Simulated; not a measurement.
# F12Co2Sn2, r2SCAN: a self-consistent calculation at fixed positions

Program: an electronic-structure code (development build), plane waves with its own PAW datasets. The cell is strained, with displaced atoms. It was generated, and needn't be a real material.

## Input

Lengths are in Å, energies in eV and positions fractional. Keys for the starting density, mixing and convergence are left out.

```yaml
crystal:
  lattice:
    - [5.129475, 3.120169, -4.739587]
    - [-2.617122, 4.761127, -0.006391]
    - [2.523934, 1.526667, 4.672154]
  atoms:
    - { symbol: F, position: [0.088134, 0.899412, 0.331953] }
    - { symbol: F, position: [0.576375, 0.402018, 0.867119] }
    - { symbol: F, position: [0.370056, 0.810908, 0.637441] }
    - { symbol: F, position: [0.890449, 0.326572, 0.157512] }
    - { symbol: F, position: [0.282264, 0.308662, 0.528211] }
    - { symbol: F, position: [0.793423, 0.801479, 0.029623] }
    - { symbol: F, position: [0.421412, 0.606933, 0.162029] }
    - { symbol: F, position: [0.917353, 0.106514, 0.691597] }
    - { symbol: F, position: [0.109237, 0.718621, 0.876647] }
    - { symbol: F, position: [0.595231, 0.204324, 0.377869] }
    - { symbol: F, position: [0.215017, 0.208066, 0.968153] }
    - { symbol: F, position: [0.709236, 0.680858, 0.48887] }
    - { symbol: Co, position: [0.981923, 0.510412, 0.50187], spin: 3.0 }
    - { symbol: Co, position: [0.501482, 0.998306, 0.994989], spin: 3.0 }
    - { symbol: Sn, position: [0.995119, 0.987608, 0.994956] }
    - { symbol: Sn, position: [0.500174, 0.505358, 0.512931] }
kpoints:
  mp_grid: { grid: [3, 4, 4], shift: [0.0, 0.0, 0.5] }
magnetization:
  spin_polarized: true
scf:
  occupations: { method: cold, width: 0.0143 }
hamiltonian:
  pseudopotentials: { kind: paw }
  xc: r2scan
basis:
  ecutwfc: 500
```

## Result

- Free energy: -32057.3213 eV per cell, -2003.5826 eV per atom (its zero depends on the PAW datasets)
- Energy extrapolated to zero smearing: -32057.3213 eV per cell
- Valence electrons: 146
- k-points at the start of the run: 24
- Spin: collinear
- Total spin moment of the cell: about 6.0 μB

Electrons near each atom are the smooth valence density's integral over a sphere (radii in Å: F 0.96, Co 1.39, Sn 1.40). The spheres may overlap, only waves up to 11 Å⁻¹ are summed, and the values aren't ionic charges. The spin moments are the program's own, from other spheres that don't overlap.

| Atom | Electrons | Spin moment, μB |
|---|---|---|
| F 1 | 6.72 | 0.02 |
| F 2 | 6.70 | 0.02 |
| F 3 | 6.68 | 0.03 |
| F 4 | 6.67 | 0.04 |
| F 5 | 6.70 | 0.02 |
| F 6 | 6.77 | 0.01 |
| F 7 | 6.70 | 0.02 |
| F 8 | 6.81 | 0.01 |
| F 9 | 6.79 | 0.01 |
| F 10 | 6.73 | 0.01 |
| F 11 | 6.68 | 0.03 |
| F 12 | 6.77 | 0.02 |
| Co 13 | 15.32 | 2.73 |
| Co 14 | 15.28 | 2.77 |
| Sn 15 | 13.23 | 0.00 |
| Sn 16 | 12.71 | 0.00 |

Long-wave Fourier components of the smooth valence density, as the integral over the cell of the density times exp(-iG·r), in electrons:

| h k l | d, Å | Re | Im |
|---|---|---|---|
| 1 0 0 | 7.602 | 0.02 | 0.62 |
| 0 0 1 | 5.493 | 1.53 | 1.83 |
| 0 1 0 | 5.428 | -1.42 | 2.48 |
| 1 0 -1 | 4.694 | -5.82 | -0.29 |
| 1 1 0 | 4.498 | 5.12 | -1.01 |
| 1 -1 0 | 4.341 | 6.02 | -5.46 |
| 1 0 1 | 4.244 | 4.83 | -0.84 |
| 0 1 1 | 3.910 | 38.0 | 2.96 |
| 0 1 -1 | 3.814 | 39.6 | -1.46 |
| 2 0 0 | 3.801 | 40.5 | 3.67 |
| 1 1 -1 | 3.554 | 1.64 | 2.09 |
| 1 -1 -1 | 3.547 | 2.84 | 0.27 |
| 1 1 1 | 3.411 | 0.72 | 4.06 |
| 2 0 -1 | 3.293 | 2.83 | -1.35 |

This state isn't known to be the ground state.
